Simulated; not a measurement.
# Pt2Nb, PBE: a self-consistent calculation at fixed positions

Program: an electronic-structure code (development build), plane waves with its own PAW datasets. The cell is strained, with displaced atoms. It was generated, and needn't be a real material.

## Input

Lengths are in Å, energies in eV and positions fractional. Keys for the starting density, mixing and convergence are left out.

```yaml
crystal:
  lattice:
    - [-0.042589, -0.001844, 3.864801]
    - [2.871095, -0.030176, -0.030193]
    - [1.411277, 4.188213, -1.949472]
  atoms:
    - { symbol: Pt, position: [0.326905, 0.518893, 0.707467] }
    - { symbol: Pt, position: [0.687009, 0.400617, 0.345702] }
    - { symbol: Nb, position: [0.969992, 0.021889, 0.960801] }
kpoints:
  mp_grid: { grid: [5, 7, 4], shift: [0.5, 0.5, 0.0] }
magnetization:
  spin_polarized: false
scf:
  occupations: { method: fermi_dirac }
  lower_state_search: "off"
hamiltonian:
  pseudopotentials: { kind: paw }
  xc: pbe
basis:
  ecutwfc: 420
```

## Result

- Free energy: -29599.0046 eV per cell, -9866.3349 eV per atom (its zero depends on the PAW datasets)
- Energy extrapolated to zero smearing: -29598.9685 eV per cell
- Valence electrons: 49
- k-points at the start of the run: 71
- Spin: not polarised

Electrons near each atom are the smooth valence density's integral over a sphere (radii in Å: Pt 1.40, Nb 1.40). The spheres may overlap, only waves up to 11 Å⁻¹ are summed, and the values aren't ionic charges.

| Atom | Electrons |
|---|---|
| Pt 1 | 17.46 |
| Pt 2 | 17.27 |
| Nb 3 | 11.72 |

Long-wave Fourier components of the smooth valence density, as the integral over the cell of the density times exp(-iG·r), in electrons:

| h k l | d, Å | Re | Im |
|---|---|---|---|
| 0 0 1 | 4.202 | -2.57 | 4.15 |
| 1 0 -1 | 3.513 | -7.81 | -2.44 |
| 1 0 0 | 3.509 | -2.70 | 1.98 |
| 0 1 0 | 2.734 | -11.9 | -5.50 |
| 0 1 1 | 2.699 | 7.15 | 0.75 |
| 1 -1 -1 | 2.328 | 18.8 | -1.45 |
| 1 1 0 | 2.281 | 15.7 | 2.59 |
| 1 0 -2 | 2.269 | 18.8 | 2.92 |
| 1 0 1 | 2.267 | 19.4 | -1.31 |
| 0 0 2 | 2.101 | -4.89 | 4.97 |
| 1 -1 0 | 2.051 | 4.49 | 0.98 |
| 0 1 -1 | 2.026 | 11.9 | 2.41 |
| 1 -1 -2 | 2.022 | -6.70 | -1.07 |
| 1 1 -1 | 2.019 | 7.49 | 0.80 |

This state isn't known to be the ground state.
